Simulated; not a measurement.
# As4KClO6, PBE: a self-consistent calculation at fixed positions

Program: an electronic-structure code (development build), plane waves with its own PAW datasets. The cell matches entry 4518918 of the Crystallography Open Database, at 0.975 times its volume per atom.

## Input

Lengths are in Å, energies in eV and positions fractional. Keys for the starting density, mixing and convergence are left out.

```yaml
crystal:
  lattice:
    - [5.180885, 0.0, 0.0]
    - [-2.590442, 4.486782, 0.0]
    - [0.0, 0.0, 8.772357]
  atoms:
    - { symbol: As, position: [0.33333, 0.66667, 0.29528] }
    - { symbol: As, position: [0.66667, 0.33333, 0.29528] }
    - { symbol: As, position: [0.33333, 0.66667, 0.70472] }
    - { symbol: As, position: [0.66667, 0.33333, 0.70472] }
    - { symbol: K, position: [0.0, 0.0, 0.0] }
    - { symbol: Cl, position: [0.0, 0.0, 0.5] }
    - { symbol: O, position: [0.5, 0.5, 0.1861] }
    - { symbol: O, position: [0.0, 0.5, 0.1861] }
    - { symbol: O, position: [0.5, 0.0, 0.1861] }
    - { symbol: O, position: [0.5, 0.5, 0.8139] }
    - { symbol: O, position: [0.5, 0.0, 0.8139] }
    - { symbol: O, position: [0.0, 0.5, 0.8139] }
kpoints:
  mp_grid: { grid: [4, 4, 2], shift: [0.0, 0.0, 0.5] }
magnetization:
  spin_polarized: false
scf:
  occupations: { method: fermi_dirac, width: 0.1432 }
  lower_state_search: "off"
hamiltonian:
  pseudopotentials: { kind: paw }
  xc: pbe
basis:
  ecutwfc: 420
```

## Result

- Free energy: -25447.1242 eV per cell, -2120.5937 eV per atom (its zero depends on the PAW datasets)
- Energy extrapolated to zero smearing: -25447.1242 eV per cell
- Valence electrons: 112
- k-points at the start of the run: 4
- Spin: not polarised

Electrons near each atom are the smooth valence density's integral over a sphere (radii in Å: As 1.40, K 1.40, Cl 1.28, O 0.95). The spheres may overlap, only waves up to 11 Å⁻¹ are summed, and the values aren't ionic charges.

| Atom | Electrons |
|---|---|
| As 1 | 15.28 |
| As 2 | 15.28 |
| As 3 | 15.28 |
| As 4 | 15.28 |
| K 5 | 7.80 |
| Cl 6 | 6.16 |
| O 7 | 5.83 |
| O 8 | 5.83 |
| O 9 | 5.83 |
| O 10 | 5.83 |
| O 11 | 5.83 |
| O 12 | 5.83 |

Long-wave Fourier components of the smooth valence density, as its integral over the cell times exp(-iG·r), in electrons:

| h k l | d, Å | Re | Im |
|---|---|---|---|
| 0 0 1 | 8.772 | -0.52 | 0.00 |
| 0 1 0 | 4.487 | -22.8 | 0.00 |
| 1 0 0 | 4.487 | -22.8 | 0.00 |
| 1 -1 0 | 4.487 | -22.8 | 0.00 |
| 0 0 2 | 4.386 | -49.9 | 0.00 |
| 0 1 1 | 3.995 | 3.97 | 0.00 |
| 0 1 -1 | 3.995 | 3.97 | 0.00 |
| 1 0 1 | 3.995 | 3.97 | 0.00 |
| 1 0 -1 | 3.995 | 3.97 | 0.00 |
| 1 -1 1 | 3.995 | 3.97 | 0.00 |
| 1 -1 -1 | 3.995 | 3.97 | 0.00 |
| 0 1 2 | 3.136 | 32.3 | 0.00 |
| 0 1 -2 | 3.136 | 32.3 | 0.00 |
| 1 0 2 | 3.136 | 32.3 | 0.00 |

This state isn't known to be the ground state.
